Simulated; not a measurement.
# S2CaSc, r2SCAN: a self-consistent calculation at fixed positions

Program: an electronic-structure code (development build), plane waves with its own PAW datasets. The cell is a known structure type with other elements put in, at an estimated volume. It was generated, and needn't be a real material.

## Input

Lengths are in Å, energies in eV and positions fractional. Keys for the starting density, mixing and convergence are left out.

```yaml
crystal:
  lattice:
    - [1.968436, 3.409429, 0.0]
    - [-1.968436, 3.409429, 0.0]
    - [0.0, 0.0, 6.430517]
  atoms:
    - { symbol: S, position: [0.3333, 0.3334, 0.776] }
    - { symbol: S, position: [0.6667, 0.6666, 0.2542] }
    - { symbol: Ca, position: [0.3333, 0.3334, 0.4126] }
    - { symbol: Sc, position: [0.0, 0.0, 0.0] }
kpoints:
  mp_grid: { grid: [5, 5, 3], shift: [0.0, 0.0, 0.0] }
magnetization:
  spin_polarized: false
scf:
  occupations: { method: fermi_dirac }
  lower_state_search: "off"
hamiltonian:
  pseudopotentials: { kind: paw }
  xc: r2scan
basis:
  ecutwfc: 500
```

## Result

- Free energy: -5780.7501 eV per cell, -1445.1875 eV per atom (its zero depends on the PAW datasets)
- Energy extrapolated to zero smearing: -5780.7080 eV per cell
- Valence electrons: 33
- k-points at the start of the run: 24
- Spin: not polarised

Electrons near each atom are the smooth valence density's integral over a sphere (radii in Å: S 1.32, Ca 1.40, Sc 1.40). The spheres may overlap, only waves up to 11 Å⁻¹ are summed, and the values aren't ionic charges.

| Atom | Electrons |
|---|---|
| S 1 | 5.48 |
| S 2 | 5.58 |
| Ca 3 | 8.93 |
| Sc 4 | 9.40 |

Long-wave Fourier components of the smooth valence density, as its integral over the cell times exp(-iG·r), in electrons:

| h k l | d, Å | Re | Im |
|---|---|---|---|
| 0 0 1 | 6.431 | 2.86 | -4.42 |
| 0 1 0 | 3.409 | 0.48 | -5.43 |
| 1 1 0 | 3.409 | 0.48 | 5.44 |
| 1 0 0 | 3.409 | 0.48 | -5.44 |
| 0 0 2 | 3.215 | 3.35 | 6.45 |
| 0 1 1 | 3.012 | 10.7 | 5.25 |
| 0 1 -1 | 3.012 | 6.49 | 2.24 |
| 1 1 1 | 3.012 | 6.49 | -2.24 |
| 1 1 -1 | 3.012 | 10.7 | -5.25 |
| 1 0 1 | 3.012 | 10.7 | 5.25 |
| 1 0 -1 | 3.012 | 6.49 | 2.24 |
| 0 1 2 | 2.339 | 9.09 | -4.12 |
| 0 1 -2 | 2.339 | 1.65 | 0.41 |
| 1 0 2 | 2.339 | 9.09 | -4.12 |

This state isn't known to be the ground state.
